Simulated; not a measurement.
# O, a composed functional: a self-consistent calculation at fixed positions

Program: an electronic-structure code (development build), plane waves with its own PAW datasets. The system is an isolated atom, molecule or cluster in a periodic box.

## Input

Lengths are in Å, energies in eV and positions fractional. Keys for the starting density, mixing and convergence are left out.

```yaml
crystal:
  lattice:
    - [11.833108, 0.0, 0.0]
    - [0.0, 9.76462, 0.0]
    - [0.0, 0.0, 10.997306]
  atoms:
    - { symbol: O, position: [0.935401, 0.61955, 0.455581] }
kpoints:
  mp_grid: { grid: [1, 1, 1], shift: [0.0, 0.0, 0.0] }
magnetization:
  spin_polarized: false
scf:
  occupations: { method: fermi_dirac, width: 0.0357 }
  lower_state_search: "off"
hamiltonian:
  pseudopotentials: { kind: paw }
  xc: { exchange: { pbe: 0.79, b88: 0.21 }, correlation: lda }
basis:
  ecutwfc: 420
```

## Result

- Free energy: -568.5891 eV per cell, -568.5891 eV per atom (its zero depends on the PAW datasets)
- Energy extrapolated to zero smearing: -568.5210 eV per cell
- Valence electrons: 6
- k-points at the start of the run: 1
- Spin: not polarised

Electrons near each atom are the smooth valence density's integral over a sphere (radii in Å: O 0.95). The spheres may overlap, only waves up to 11 Å⁻¹ are summed, and the values aren't ionic charges.

| Atom | Electrons |
|---|---|
| O 1 | 5.00 |

Long-wave Fourier components of the smooth valence density, as its integral over the cell times exp(-iG·r), in electrons:

| h k l | d, Å | Re | Im |
|---|---|---|---|
| 1 0 0 | 11.833 | 5.37 | 2.31 |
| 0 0 1 | 10.997 | -5.60 | -1.61 |
| 0 1 0 | 9.765 | -4.23 | 3.95 |
| 1 0 1 | 8.056 | -4.40 | -3.60 |
| 1 0 -1 | 8.056 | -5.64 | -0.72 |
| 1 1 0 | 7.531 | -5.30 | 1.91 |
| 1 -1 0 | 7.531 | -2.27 | -5.16 |
| 0 1 1 | 7.302 | 5.00 | -2.55 |
| 0 1 -1 | 7.302 | 2.89 | -4.81 |
| 1 1 1 | 6.214 | 5.47 | -0.36 |
| 1 1 -1 | 6.214 | 4.45 | -3.20 |
| 1 -1 1 | 6.214 | 0.74 | 5.43 |
| 1 -1 -1 | 6.214 | 3.50 | 4.22 |
| 2 0 0 | 5.917 | 3.74 | 3.94 |

This state isn't known to be the ground state.
